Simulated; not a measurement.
# TbTe, HSE06: a self-consistent calculation at fixed positions

Program: an electronic-structure code (development build), plane waves with its own PAW datasets. The cell is a known structure type with other elements put in, at an estimated volume. It was generated, and needn't be a real material.

## Input

Lengths are in Å, energies in eV and positions fractional. Keys for the starting density, mixing and convergence are left out.

```yaml
crystal:
  lattice:
    - [0.0, 3.130049, 3.130049]
    - [3.130049, 0.0, 3.130049]
    - [3.130049, 3.130049, 0.0]
  atoms:
    - { symbol: Tb, position: [0.0, 0.0, 0.0], spin: 6.0 }
    - { symbol: Te, position: [0.5, 0.5, 0.5], spin: 0.0 }
kpoints:
  mp_grid: { grid: [3, 3, 3], shift: [0, 0, 0] }
magnetization:
  spin_polarized: true
scf:
  occupations: { method: fermi_dirac }
hamiltonian:
  pseudopotentials: { kind: paw }
  xc: hse06
basis:
  ecutwfc: 420
```

## Result

The hybrid ran on the mesh above. Its free energy and density were then corrected to a 5×5×5 mesh, by adding the change that a PBE run showed between the two meshes.

- Free energy: -16932.7594 eV per cell, -8466.3797 eV per atom (its zero depends on the PAW datasets)
- Valence electrons: 35
- Spin: collinear
- Total spin moment of the cell: about 6.7 μB

Electrons near each atom are the smooth valence density's integral over a sphere (radii in Å: Tb 1.40, Te 1.40). The spheres may overlap, only waves up to 11 Å⁻¹ are summed, and the values aren't ionic charges. The spin moments are the program's own, from other spheres that don't overlap.

| Atom | Electrons | Spin moment, μB |
|---|---|---|
| Tb 1 | 16.61 | 6.25 |
| Te 2 | 14.27 | -0.03 |

Long-wave Fourier components of the smooth valence density, as its integral over the cell times exp(-iG·r), in electrons:

| h k l | d, Å | Re | Im |
|---|---|---|---|
| 0 0 1 | 3.614 | 2.08 | 0.00 |
| 0 1 0 | 3.614 | 2.08 | 0.00 |
| 1 0 0 | 3.614 | 2.08 | 0.00 |
| 1 1 1 | 3.614 | 2.08 | 0.00 |
| 0 1 1 | 3.130 | 21.5 | 0.00 |
| 1 0 1 | 3.130 | 21.5 | 0.00 |
| 1 1 0 | 3.130 | 21.5 | 0.00 |
| 0 1 -1 | 2.213 | 15.4 | 0.00 |
| 1 0 -1 | 2.213 | 15.4 | 0.00 |
| 1 1 2 | 2.213 | 15.4 | 0.00 |
| 1 2 1 | 2.213 | 15.4 | 0.00 |
| 1 -1 0 | 2.213 | 15.4 | 0.00 |
| 2 1 1 | 2.213 | 15.4 | 0.00 |
| 0 1 2 | 1.887 | 1.55 | 0.00 |

This state isn't known to be the ground state. A hybrid can settle in a wrong state on a partly filled d or f shell, so these values are doubtful.
